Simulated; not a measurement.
# Ta5As4, r2SCAN: a self-consistent calculation at fixed positions

Program: an electronic-structure code (development build), plane waves with its own PAW datasets. The cell is a slab in vacuum. It was generated, and needn't be a real material.

## Input

Lengths are in Å, energies in eV and positions fractional. Keys for the starting density, mixing and convergence are left out.

```yaml
crystal:
  lattice:
    - [7.302178, 0.0, 0.0]
    - [0.810295, -3.35795, 0.0]
    - [0.0, 0.0, 22.85658527]
  atoms:
    - { symbol: Ta, position: [0.003968, 0.553217, 0.60861627] }
    - { symbol: As, position: [0.777221, 0.194964, 0.40289459] }
    - { symbol: As, position: [0.66303, 0.755828, 0.53931303] }
    - { symbol: As, position: [0.225496, 0.423111, 0.50628744] }
    - { symbol: As, position: [0.333074, 0.902467, 0.37188407] }
    - { symbol: Ta, position: [0.942172, 0.107123, 0.51437964] }
    - { symbol: Ta, position: [0.32769, 0.894197, 0.59341356] }
    - { symbol: Ta, position: [0.066225, 0.528665, 0.40679899] }
    - { symbol: Ta, position: [0.669482, 0.190408, 0.62811593] }
kpoints:
  mp_grid: { grid: [3, 5, 1], shift: [0.5, 0.0, 0.0] }
magnetization:
  spin_polarized: false
scf:
  occupations: { method: gaussian, width: 0.0635 }
  lower_state_search: "off"
hamiltonian:
  pseudopotentials: { kind: paw }
  xc: r2scan
efield:
  axis: 3
  dipole_correction: true
basis:
  ecutwfc: 500
```

## Result

- Free energy: -69175.7833 eV per cell, -7686.1981 eV per atom (its zero depends on the PAW datasets)
- Energy extrapolated to zero smearing: -69175.7701 eV per cell
- Valence electrons: 125
- k-points at the start of the run: 8
- Spin: not polarised

Electrons near each atom are the smooth valence density's integral over a sphere (radii in Å: Ta 1.40, As 1.40). The spheres may overlap, only waves up to 11 Å⁻¹ are summed, and the values aren't ionic charges.

| Atom | Electrons |
|---|---|
| Ta 1 | 11.16 |
| As 2 | 13.96 |
| As 3 | 14.34 |
| As 4 | 14.39 |
| As 5 | 13.82 |
| Ta 6 | 11.28 |
| Ta 7 | 11.04 |
| Ta 8 | 11.09 |
| Ta 9 | 11.00 |

Long-wave Fourier components of the smooth valence density, as its integral over the cell times exp(-iG·r), in electrons:

| h k l | d, Å | Re | Im |
|---|---|---|---|
| 0 0 1 | 22.857 | -105 | 3.46 |
| 0 0 2 | 11.428 | 55.3 | -6.45 |
| 0 0 3 | 7.619 | -3.10 | 9.32 |
| 1 0 0 | 7.098 | 11.8 | -1.18 |
| 1 0 1 | 6.779 | -19.1 | -1.63 |
| 1 0 -1 | 6.779 | -4.52 | 3.23 |
| 1 0 2 | 6.030 | 19.7 | 5.00 |
| 1 0 -2 | 6.030 | 2.57 | -5.13 |
| 0 0 4 | 5.714 | -28.0 | -12.8 |
| 1 0 3 | 5.194 | -11.6 | -7.56 |
| 1 0 -3 | 5.194 | -5.61 | 7.51 |
| 0 0 5 | 4.571 | 29.2 | 16.8 |
| 1 0 4 | 4.451 | -0.22 | 7.51 |
| 1 0 -4 | 4.451 | 8.47 | -10.2 |

This state isn't known to be the ground state.
